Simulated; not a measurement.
# Ti2Hf4, r2SCAN +U with spin-orbit coupling: a self-consistent calculation at fixed positions

Program: an electronic-structure code (development build), plane waves with its own PAW datasets. The cell is a known structure type with other elements put in, at an estimated volume. It was generated, and needn't be a real material.

## Input

Lengths are in Å, energies in eV and positions fractional. Keys for the starting density, mixing and convergence are left out.

```yaml
crystal:
  lattice:
    - [0.0, 3.269817, 0.0]
    - [3.269817, 0.0, 0.0]
    - [3.269818, 3.269818, -11.125022]
  atoms:
    - { symbol: Ti, position: [0.0, 0.0, 0.0], spin: 1, spin_axis: [0.2714, 0.2714, -0.92341] }
    - { symbol: Ti, position: [0.0, 0.0, 0.5], spin: -1, spin_axis: [0.2714, 0.2714, -0.92341] }
    - { symbol: Hf, position: [0.33, 0.33, 0.17] }
    - { symbol: Hf, position: [0.33, 0.33, 0.67] }
    - { symbol: Hf, position: [0.67, 0.67, 0.33] }
    - { symbol: Hf, position: [0.67, 0.67, 0.83] }
kpoints:
  mp_grid: { grid: [6, 6, 2], shift: [0.0, 0.0, 0.0] }
magnetization:
  noncollinear: true
  spin_orbit: true
scf:
  occupations: { method: fermi_dirac }
hamiltonian:
  pseudopotentials: { kind: paw_fr }
  xc: r2scan
  hubbard:
    projectors: all-electron-ortho-atomic
    sites: [{ species: Ti, l: d, u: 3.12, j: 0.75 }]
basis:
  ecutwfc: 500
```

## Result

- Free energy: -67832.7815 eV per cell, -11305.4636 eV per atom (its zero depends on the PAW datasets)
- Energy extrapolated to zero smearing: -67832.6922 eV per cell
- Valence electrons: 128
- k-points at the start of the run: 26
- Spin: spinor wavefunctions
- Total spin moment of the cell: about (0.0, 0.0, 0.0) μB

Electrons near each atom are the smooth valence density's integral over a sphere (radii in Å: Ti 1.40, Hf 1.40). The spheres may overlap, only waves up to 11 Å⁻¹ are summed, and the values aren't ionic charges. The spin moments are the program's own, under a smooth weight round each atom that overlaps its neighbours', so an atom can show some of a neighbour's spin and they needn't add up to the total.

| Atom | Electrons | Spin moment (x, y, z), μB |
|---|---|---|
| Ti 1 | 10.89 | 0.40, 0.40, -1.35 |
| Ti 2 | 10.89 | -0.40, -0.40, 1.35 |
| Hf 3 | 24.14 | 0.04, 0.04, -0.12 |
| Hf 4 | 24.14 | -0.04, -0.04, 0.12 |
| Hf 5 | 24.14 | -0.04, -0.04, 0.12 |
| Hf 6 | 24.14 | 0.04, 0.04, -0.12 |

Eigenvalues of the Hubbard occupation matrices (spin and orbital together):

- Ti 1 3d: 0.03 0.03 0.08 0.12 0.15 0.17 0.24 0.40 0.78 0.80
- Ti 2 3d: 0.03 0.03 0.08 0.12 0.15 0.17 0.24 0.40 0.78 0.80

Long-wave Fourier components of the smooth valence density, as its integral over the cell times exp(-iG·r), in electrons:

| h k l | d, Å | Re | Im |
|---|---|---|---|
| 0 0 2 | 5.562 | -28.6 | 0.00 |
| 0 1 2 | 3.137 | -19.3 | 0.00 |
| 1 0 2 | 3.137 | -19.3 | 0.00 |
| 0 1 0 | 3.137 | -19.3 | 0.00 |
| 1 0 0 | 3.137 | -19.3 | 0.00 |
| 0 0 4 | 2.781 | -14.2 | 0.00 |
| 0 1 4 | 2.453 | 71.6 | 0.00 |
| 1 0 4 | 2.453 | 71.6 | 0.00 |
| 0 1 -2 | 2.453 | 71.6 | 0.00 |
| 1 0 -2 | 2.453 | 71.6 | 0.00 |
| 1 -1 0 | 2.312 | 68.0 | 0.00 |
| 1 1 2 | 2.312 | 68.0 | 0.00 |
| 1 1 4 | 2.135 | -17.3 | 0.00 |
| 1 -1 2 | 2.135 | -17.3 | 0.00 |

This state isn't known to be the ground state.
